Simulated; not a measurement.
# LaSe, HSE06: a self-consistent calculation at fixed positions

Program: an electronic-structure code (development build), plane waves with its own PAW datasets. The cell is a known structure type with other elements put in, at an estimated volume. It was generated, and needn't be a real material.

## Input

Lengths are in Å, energies in eV and positions fractional. Keys for the starting density, mixing and convergence are left out.

```yaml
crystal:
  lattice:
    - [0.0, 3.125272, 3.125272]
    - [3.125272, 0.0, 3.125272]
    - [3.125272, 3.125272, 0.0]
  atoms:
    - { symbol: La, position: [0.0, 0.0, 0.0] }
    - { symbol: Se, position: [0.5, 0.5, 0.5] }
kpoints:
  mp_grid: { grid: [3, 3, 3], shift: [0, 0, 0] }
magnetization:
  spin_polarized: false
scf:
  occupations: { method: gaussian, width: 0.2322 }
hamiltonian:
  pseudopotentials: { kind: paw }
  xc: hse06
basis:
  ecutwfc: 420
```

## Result

The hybrid ran on the mesh above. Its free energy and density were then corrected to a 5×5×5 mesh, by adding the change that a PBE run showed between the two meshes.

- Free energy: -11729.3127 eV per cell, -5864.6564 eV per atom (its zero depends on the PAW datasets)
- Valence electrons: 27
- k-points at the start of the run: 4
- Spin: not polarised

Electrons near each atom are the smooth valence density's integral over a sphere (radii in Å: La 1.40, Se 1.40). The spheres may overlap, only waves up to 11 Å⁻¹ are summed, and the values aren't ionic charges.

| Atom | Electrons |
|---|---|
| La 1 | 8.13 |
| Se 2 | 15.10 |

Long-wave Fourier components of the smooth valence density, as its integral over the cell times exp(-iG·r), in electrons:

| h k l | d, Å | Re | Im |
|---|---|---|---|
| 1 1 1 | 3.609 | -6.98 | 0.00 |
| 0 0 1 | 3.609 | -6.98 | 0.00 |
| 0 1 0 | 3.609 | -6.98 | 0.00 |
| 1 0 0 | 3.609 | -6.98 | 0.00 |
| 0 1 1 | 3.125 | 15.4 | 0.00 |
| 1 0 1 | 3.125 | 15.4 | 0.00 |
| 1 1 0 | 3.125 | 15.4 | 0.00 |
| 1 2 1 | 2.210 | 10.5 | 0.00 |
| 2 1 1 | 2.210 | 10.5 | 0.00 |
| 0 1 -1 | 2.210 | 10.5 | 0.00 |
| 1 0 -1 | 2.210 | 10.5 | 0.00 |
| 1 1 2 | 2.210 | 10.5 | 0.00 |
| 1 -1 0 | 2.210 | 10.5 | 0.00 |
| 0 2 1 | 1.885 | -6.15 | 0.00 |

This state isn't known to be the ground state.
